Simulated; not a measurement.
# Mo2Cd2, PBE: a self-consistent calculation at fixed positions

Program: an electronic-structure code (development build), plane waves with its own PAW datasets. The cell is a known structure type with other elements put in, at an estimated volume. It was generated, and needn't be a real material.

## Input

Lengths are in Å, energies in eV and positions fractional. Keys for the starting density, mixing and convergence are left out.

```yaml
crystal:
  lattice:
    - [2.919676, 0.0, 0.0]
    - [0.0, 2.919676, 0.0]
    - [0.0, 0.0, 9.002334]
  atoms:
    - { symbol: Mo, position: [0.0, 0.5, 0.608] }
    - { symbol: Mo, position: [0.5, 0.0, 0.392] }
    - { symbol: Cd, position: [0.0, 0.5, 0.13] }
    - { symbol: Cd, position: [0.5, 0.0, 0.87] }
kpoints:
  mp_grid: { grid: [6, 6, 2], shift: [0.5, 0.5, 0.0] }
magnetization:
  spin_polarized: false
scf:
  occupations: { method: fermi_dirac }
  lower_state_search: "off"
hamiltonian:
  pseudopotentials: { kind: paw }
  xc: pbe
basis:
  ecutwfc: 420
```

## Result

- Free energy: -26419.0801 eV per cell, -6604.7700 eV per atom (its zero depends on the PAW datasets)
- Energy extrapolated to zero smearing: -26418.9897 eV per cell
- Valence electrons: 68
- k-points at the start of the run: 12
- Spin: not polarised

Electrons near each atom are the smooth valence density's integral over a sphere (radii in Å: Mo 1.40, Cd 1.40). The spheres may overlap, only waves up to 11 Å⁻¹ are summed, and the values aren't ionic charges.

| Atom | Electrons |
|---|---|
| Mo 1 | 12.52 |
| Mo 2 | 12.52 |
| Cd 3 | 18.83 |
| Cd 4 | 18.83 |

Long-wave Fourier components of the smooth valence density, as its integral over the cell times exp(-iG·r), in electrons:

| h k l | d, Å | Re | Im |
|---|---|---|---|
| 0 0 1 | 9.002 | 5.73 | 0.00 |
| 0 0 2 | 4.501 | 2.47 | 0.00 |
| 0 0 3 | 3.001 | -14.0 | 0.00 |
| 0 1 1 | 2.777 | 0.00 | 9.78 |
| 0 1 -1 | 2.777 | 0.00 | -9.78 |
| 1 0 1 | 2.777 | 0.00 | -9.78 |
| 1 0 -1 | 2.777 | 0.00 | 9.78 |
| 0 1 2 | 2.450 | 0.00 | 34.5 |
| 0 1 -2 | 2.450 | 0.00 | -34.5 |
| 1 0 2 | 2.450 | 0.00 | -34.5 |
| 1 0 -2 | 2.450 | 0.00 | 34.5 |
| 0 0 4 | 2.251 | -30.6 | 0.00 |
| 0 1 3 | 2.093 | 0.00 | 3.92 |
| 0 1 -3 | 2.093 | 0.00 | -3.92 |

This state isn't known to be the ground state.
